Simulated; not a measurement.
# Na4Mo8, BLYP: a self-consistent calculation at fixed positions

Program: an electronic-structure code (development build), plane waves with its own PAW datasets. The cell is a known structure type with other elements put in, then strained and with its atoms displaced. It was generated, and needn't be a real material.

## Input

Lengths are in Å, energies in eV and positions fractional. Keys for the starting density, mixing and convergence are left out.

```yaml
crystal:
  lattice:
    - [5.532962, -0.033187, 0.015491]
    - [-2.795221, 4.845239, -0.000737]
    - [0.025302, 0.013218, 8.984645]
  atoms:
    - { symbol: Na, position: [0.337328, 0.6713, 0.043516] }
    - { symbol: Na, position: [0.678987, 0.355552, 0.554341] }
    - { symbol: Na, position: [0.371567, 0.688717, 0.432283] }
    - { symbol: Na, position: [0.669471, 0.322484, 0.968706] }
    - { symbol: Mo, position: [0.891569, 0.695415, 0.246866] }
    - { symbol: Mo, position: [0.202047, 0.82191, 0.76284] }
    - { symbol: Mo, position: [0.335934, 0.182966, 0.23587] }
    - { symbol: Mo, position: [0.127691, 0.359673, 0.780067] }
    - { symbol: Mo, position: [0.79562, 0.131049, 0.275275] }
    - { symbol: Mo, position: [0.665482, 0.825124, 0.75063] }
    - { symbol: Mo, position: [0.9886, 0.027102, 0.022077] }
    - { symbol: Mo, position: [0.034338, 0.061381, 0.479196] }
kpoints:
  mp_grid: { grid: [4, 4, 2], shift: [0.0, 0.5, 0.0] }
magnetization:
  spin_polarized: false
scf:
  occupations: { method: fermi_dirac }
  lower_state_search: "off"
hamiltonian:
  pseudopotentials: { kind: paw }
  xc: blyp
basis:
  ecutwfc: 420
```

## Result

- Free energy: -45700.2129 eV per cell, -3808.3511 eV per atom (its zero depends on the PAW datasets)
- Energy extrapolated to zero smearing: -45700.0017 eV per cell
- Valence electrons: 148
- k-points at the start of the run: 16
- Spin: not polarised

Electrons near each atom are the smooth valence density's integral over a sphere (radii in Å: Na 1.40, Mo 1.40). The spheres may overlap, only waves up to 11 Å⁻¹ are summed, and the values aren't ionic charges.

| Atom | Electrons |
|---|---|
| Na 1 | 8.53 |
| Na 2 | 8.42 |
| Na 3 | 8.48 |
| Na 4 | 8.50 |
| Mo 5 | 12.67 |
| Mo 6 | 12.69 |
| Mo 7 | 12.80 |
| Mo 8 | 12.72 |
| Mo 9 | 12.82 |
| Mo 10 | 12.58 |
| Mo 11 | 12.74 |
| Mo 12 | 12.70 |

Long-wave Fourier components of the smooth valence density, as its integral over the cell times exp(-iG·r), in electrons:

| h k l | d, Å | Re | Im |
|---|---|---|---|
| 0 0 1 | 8.985 | 3.67 | -4.86 |
| 0 1 0 | 4.828 | 17.1 | -1.59 |
| 1 -1 0 | 4.825 | 9.69 | 7.74 |
| 1 0 0 | 4.776 | 16.2 | -0.85 |
| 0 0 2 | 4.492 | -16.8 | 6.47 |
| 0 1 1 | 4.258 | -11.2 | -6.77 |
| 1 -1 1 | 4.257 | -13.4 | -7.29 |
| 0 1 -1 | 4.248 | 9.54 | 8.63 |
| 1 -1 -1 | 4.245 | 11.3 | 7.40 |
| 1 0 1 | 4.228 | 9.13 | -4.72 |
| 1 0 -1 | 4.206 | -6.25 | -0.59 |
| 0 1 2 | 3.294 | -3.93 | -7.45 |
| 1 -1 2 | 3.294 | -6.94 | -1.75 |
| 0 1 -2 | 3.284 | -3.39 | -9.37 |

This state isn't known to be the ground state.
